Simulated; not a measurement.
# Cl12Sb2Na2, r2SCAN: a self-consistent calculation at fixed positions

Program: an electronic-structure code (development build), plane waves with its own PAW datasets. The cell is strained, with displaced atoms. It was generated, and needn't be a real material.

## Input

Lengths are in Å, energies in eV and positions fractional. Keys for the starting density, mixing and convergence are left out.

```yaml
crystal:
  lattice:
    - [6.319765, -0.012541, -0.125428]
    - [-0.012541, 6.226116, 0.080631]
    - [-0.210264, 0.135167, 10.646566]
  atoms:
    - { symbol: Cl, position: [0.22064, 0.338405, 0.172081] }
    - { symbol: Cl, position: [0.649467, 0.190365, 0.663233] }
    - { symbol: Cl, position: [0.776477, 0.654714, 0.166981] }
    - { symbol: Cl, position: [0.3628, 0.744026, 0.667226] }
    - { symbol: Cl, position: [0.792065, 0.667022, 0.848246] }
    - { symbol: Cl, position: [0.35768, 0.80404, 0.355332] }
    - { symbol: Cl, position: [0.183644, 0.367905, 0.842587] }
    - { symbol: Cl, position: [0.659986, 0.226107, 0.328594] }
    - { symbol: Sb, position: [0.979582, 0.513143, 0.003506] }
    - { symbol: Sb, position: [0.511803, 0.008211, 0.493454] }
    - { symbol: Na, position: [0.022159, 0.007095, 0.217301] }
    - { symbol: Na, position: [0.989702, 0.010888, 0.740387] }
    - { symbol: Cl, position: [0.76119, 0.199205, 0.993423] }
    - { symbol: Cl, position: [0.814186, 0.788497, 0.487064] }
    - { symbol: Cl, position: [0.217572, 0.778046, 0.00468] }
    - { symbol: Cl, position: [0.198304, 0.212008, 0.484093] }
kpoints:
  mp_grid: { grid: [3, 3, 2], shift: [0.5, 0.5, 0.5] }
magnetization:
  spin_polarized: false
scf:
  occupations: { method: fermi_dirac }
  lower_state_search: "off"
hamiltonian:
  pseudopotentials: { kind: paw }
  xc: r2scan
basis:
  ecutwfc: 500
```

## Result

- Free energy: -28994.9917 eV per cell, -1812.1870 eV per atom (its zero depends on the PAW datasets)
- Energy extrapolated to zero smearing: -28994.9917 eV per cell
- Valence electrons: 132
- k-points at the start of the run: 9
- Spin: not polarised

Electrons near each atom are the smooth valence density's integral over a sphere (radii in Å: Cl 1.28, Sb 1.40, Na 1.40). The spheres may overlap, only waves up to 11 Å⁻¹ are summed, and the values aren't ionic charges.

| Atom | Electrons |
|---|---|
| Cl 1 | 6.22 |
| Cl 2 | 6.28 |
| Cl 3 | 6.23 |
| Cl 4 | 6.17 |
| Cl 5 | 6.36 |
| Cl 6 | 6.38 |
| Cl 7 | 6.26 |
| Cl 8 | 6.23 |
| Sb 9 | 13.39 |
| Sb 10 | 13.35 |
| Na 11 | 8.29 |
| Na 12 | 8.24 |
| Cl 13 | 6.23 |
| Cl 14 | 6.25 |
| Cl 15 | 6.33 |
| Cl 16 | 6.24 |

Long-wave Fourier components of the smooth valence density, as its integral over the cell times exp(-iG·r), in electrons:

| h k l | d, Å | Re | Im |
|---|---|---|---|
| 0 0 1 | 10.638 | 1.19 | -2.13 |
| 1 0 0 | 6.316 | 13.5 | 2.79 |
| 0 1 0 | 6.225 | 13.1 | 0.43 |
| 1 0 -1 | 5.528 | 34.7 | 0.50 |
| 0 1 1 | 5.433 | -33.7 | 0.51 |
| 1 0 1 | 5.339 | 31.2 | 2.15 |
| 0 0 2 | 5.319 | 11.3 | -0.27 |
| 0 1 -1 | 5.314 | -30.4 | 2.61 |
| 1 -1 0 | 4.441 | -11.3 | 0.75 |
| 1 1 0 | 4.426 | -11.4 | 1.40 |
| 1 -1 -1 | 4.167 | 3.49 | -1.41 |
| 1 0 -2 | 4.150 | -5.76 | 4.66 |
| 1 1 -1 | 4.101 | 5.33 | -2.87 |
| 0 1 2 | 4.096 | -6.19 | 0.79 |

This state isn't known to be the ground state.
